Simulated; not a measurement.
# H2BaGa2, PBEsol: a self-consistent calculation at fixed positions

Program: an electronic-structure code (development build), plane waves with its own PAW datasets. The cell matches entry 4123998 of the Crystallography Open Database, at 1.015 times its volume per atom.

## Input

Lengths are in Å, energies in eV and positions fractional. Keys for the starting density, mixing and convergence are left out.

```yaml
crystal:
  lattice:
    - [2.275651, 3.941541, 0.0]
    - [-2.275651, 3.941541, 0.0]
    - [0.0, 0.0, 4.92366]
  atoms:
    - { symbol: H, position: [0.3333, 0.3334, 0.1232] }
    - { symbol: H, position: [0.6667, 0.6666, 0.8768] }
    - { symbol: Ba, position: [0.0, 0.0, 0.0] }
    - { symbol: Ga, position: [0.3333, 0.3334, 0.468] }
    - { symbol: Ga, position: [0.6667, 0.6666, 0.532] }
kpoints:
  mp_grid: { grid: [5, 5, 4], shift: [0.0, 0.0, 0.0] }
magnetization:
  spin_polarized: false
scf:
  occupations: { method: fermi_dirac, width: 0.0131 }
  lower_state_search: "off"
hamiltonian:
  pseudopotentials: { kind: paw }
  xc: pbesol
basis:
  ecutwfc: 420
```

## Result

- Free energy: -13382.6974 eV per cell, -2676.5395 eV per atom (its zero depends on the PAW datasets)
- Energy extrapolated to zero smearing: -13382.6968 eV per cell
- Valence electrons: 38
- k-points at the start of the run: 33
- Spin: not polarised

Electrons near each atom are the smooth valence density's integral over a sphere (radii in Å: H 0.66, Ba 1.40, Ga 1.40). The spheres may overlap, only waves up to 11 Å⁻¹ are summed, and the values aren't ionic charges.

| Atom | Electrons |
|---|---|
| H 1 | 0.66 |
| H 2 | 0.66 |
| Ba 3 | 7.36 |
| Ga 4 | 12.11 |
| Ga 5 | 12.11 |

Long-wave Fourier components of the smooth valence density, as its integral over the cell times exp(-iG·r), in electrons:

| h k l | d, Å | Re | Im |
|---|---|---|---|
| 0 0 1 | 4.924 | -14.3 | 0.00 |
| 0 1 0 | 3.942 | -6.08 | 0.00 |
| 1 0 0 | 3.942 | -6.07 | 0.00 |
| 1 1 0 | 3.942 | -6.07 | 0.00 |
| 0 1 1 | 3.077 | 8.02 | 0.00 |
| 0 1 -1 | 3.077 | 16.1 | 0.00 |
| 1 0 1 | 3.077 | 8.01 | 0.00 |
| 1 0 -1 | 3.077 | 16.1 | 0.00 |
| 1 1 1 | 3.077 | 16.1 | 0.00 |
| 1 1 -1 | 3.077 | 8.01 | 0.00 |
| 0 0 2 | 2.462 | 17.1 | 0.00 |
| 1 2 0 | 2.276 | 17.9 | 0.00 |
| 1 -1 0 | 2.276 | 17.9 | 0.00 |
| 2 1 0 | 2.276 | 17.9 | 0.00 |

This state isn't known to be the ground state.
